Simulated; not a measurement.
# Cs2Se6YK, PBE: a self-consistent calculation at fixed positions

Program: an electronic-structure code (development build), plane waves with its own PAW datasets. The cell is a known structure type with other elements put in, at an estimated volume. It was generated, and needn't be a real material.

## Input

Lengths are in Å, energies in eV and positions fractional. Keys for the starting density, mixing and convergence are left out.

```yaml
crystal:
  lattice:
    - [0.0, 5.359246, 5.359246]
    - [5.359246, 0.0, 5.359246]
    - [5.359246, 5.359246, 0.0]
  atoms:
    - { symbol: Cs, position: [0.25, 0.25, 0.25] }
    - { symbol: Cs, position: [0.75, 0.75, 0.75] }
    - { symbol: Se, position: [0.78, 0.22, 0.22] }
    - { symbol: Se, position: [0.22, 0.78, 0.22] }
    - { symbol: Se, position: [0.22, 0.78, 0.78] }
    - { symbol: Se, position: [0.78, 0.22, 0.78] }
    - { symbol: Se, position: [0.22, 0.22, 0.78] }
    - { symbol: Se, position: [0.78, 0.78, 0.22] }
    - { symbol: "Y", position: [0.0, 0.0, 0.0] }
    - { symbol: K, position: [0.5, 0.5, 0.5] }
kpoints:
  mp_grid: { grid: [3, 3, 3], shift: [0.0, 0.0, 0.0] }
magnetization:
  spin_polarized: false
scf:
  occupations: { method: cold, width: 0.0257 }
  lower_state_search: "off"
hamiltonian:
  pseudopotentials: { kind: paw }
  xc: pbe
basis:
  ecutwfc: 420
```

## Result

- Free energy: -49543.2757 eV per cell, -4954.3276 eV per atom (its zero depends on the PAW datasets)
- Energy extrapolated to zero smearing: -49543.2731 eV per cell
- Valence electrons: 134
- k-points at the start of the run: 4
- Spin: not polarised

Electrons near each atom are the smooth valence density's integral over a sphere (radii in Å: Cs 1.40, Se 1.40, Y 1.40, K 1.40). The spheres may overlap, only waves up to 11 Å⁻¹ are summed, and the values aren't ionic charges.

| Atom | Electrons |
|---|---|
| Cs 1 | 6.69 |
| Cs 2 | 6.69 |
| Se 3 | 15.00 |
| Se 4 | 15.00 |
| Se 5 | 15.00 |
| Se 6 | 15.00 |
| Se 7 | 15.00 |
| Se 8 | 15.00 |
| Y 9 | 10.14 |
| K 10 | 7.96 |

Long-wave Fourier components of the smooth valence density, as its integral over the cell times exp(-iG·r), in electrons:

| h k l | d, Å | Re | Im |
|---|---|---|---|
| 0 0 1 | 6.188 | 17.7 | 0.00 |
| 0 1 0 | 6.188 | 17.7 | 0.00 |
| 1 0 0 | 6.188 | 17.7 | 0.00 |
| 1 1 1 | 6.188 | 17.7 | 0.00 |
| 0 1 1 | 5.359 | 33.4 | 0.00 |
| 1 0 1 | 5.359 | 33.4 | 0.00 |
| 1 1 0 | 5.359 | 33.4 | 0.00 |
| 0 1 -1 | 3.790 | 0.23 | 0.00 |
| 1 0 -1 | 3.790 | 0.23 | 0.00 |
| 1 1 2 | 3.790 | 0.23 | 0.00 |
| 1 2 1 | 3.790 | 0.23 | 0.00 |
| 1 -1 0 | 3.790 | 0.23 | 0.00 |
| 2 1 1 | 3.790 | 0.23 | 0.00 |
| 0 1 2 | 3.232 | -3.25 | 0.00 |

This state isn't known to be the ground state.
